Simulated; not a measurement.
# Ni2Sn4, a composed functional: a self-consistent calculation at fixed positions

Program: an electronic-structure code (development build), plane waves with its own PAW datasets. The cell is a known structure type with other elements put in, then strained and with its atoms displaced. It was generated, and needn't be a real material.

## Input

Lengths are in Å, energies in eV and positions fractional. Keys for the starting density, mixing and convergence are left out.

```yaml
crystal:
  lattice:
    - [5.937292, 0.031713, 0.043403]
    - [0.035565, 6.592992, 0.029525]
    - [0.023184, 0.014063, 2.984566]
  atoms:
    - { symbol: Ni, position: [0.979456, 0.998669, 0.956925] }
    - { symbol: Ni, position: [0.540729, 0.49102, 0.455811] }
    - { symbol: Sn, position: [0.2103, 0.370417, 0.006373] }
    - { symbol: Sn, position: [0.783951, 0.627552, 0.015342] }
    - { symbol: Sn, position: [0.699924, 0.129383, 0.566978] }
    - { symbol: Sn, position: [0.301745, 0.881645, 0.543357] }
kpoints:
  mp_grid: { grid: [2, 2, 5], shift: [0, 0, 0] }
magnetization:
  spin_polarized: false
scf:
  occupations: { method: methfessel_paxton, width: 0.0932 }
hamiltonian:
  pseudopotentials: { kind: paw }
  xc: { preset: r2scan0, exx: 0.248 }
basis:
  ecutwfc: 500
```

## Result

The hybrid ran on the mesh above. Its free energy and density were then corrected to a 3×3×6 mesh, by adding the change that an r2SCAN run showed between the two meshes.

- Free energy: -35837.3020 eV per cell, -5972.8837 eV per atom (its zero depends on the PAW datasets)
- Valence electrons: 92
- k-points at the start of the run: 12
- Spin: not polarised

Electrons near each atom are the smooth valence density's integral over a sphere (radii in Å: Ni 1.38, Sn 1.40). The spheres may overlap, only waves up to 11 Å⁻¹ are summed, and the values aren't ionic charges.

| Atom | Electrons |
|---|---|
| Ni 1 | 18.12 |
| Ni 2 | 18.27 |
| Sn 3 | 12.27 |
| Sn 4 | 12.56 |
| Sn 5 | 12.51 |
| Sn 6 | 12.31 |

Long-wave Fourier components of the smooth valence density, as its integral over the cell times exp(-iG·r), in electrons:

| h k l | d, Å | Re | Im |
|---|---|---|---|
| 0 1 0 | 6.593 | 0.53 | -1.52 |
| 1 0 0 | 5.936 | -1.60 | 6.55 |
| 1 1 0 | 4.435 | 22.2 | -1.79 |
| 1 -1 0 | 4.388 | 23.3 | -3.36 |
| 0 2 0 | 3.296 | 28.1 | 1.81 |
| 0 0 1 | 2.984 | 0.94 | 4.31 |
| 2 0 0 | 2.968 | -2.16 | -3.63 |
| 1 2 0 | 2.895 | 30.0 | 3.28 |
| 1 -2 0 | 2.869 | -29.5 | 5.35 |
| 0 1 1 | 2.728 | 5.81 | 12.2 |
| 2 1 0 | 2.717 | -9.43 | 10.1 |
| 0 1 -1 | 2.709 | 3.99 | -10.6 |
| 2 -1 0 | 2.696 | 13.3 | 10.6 |
| 1 0 1 | 2.683 | 32.1 | 3.94 |

This state isn't known to be the ground state.
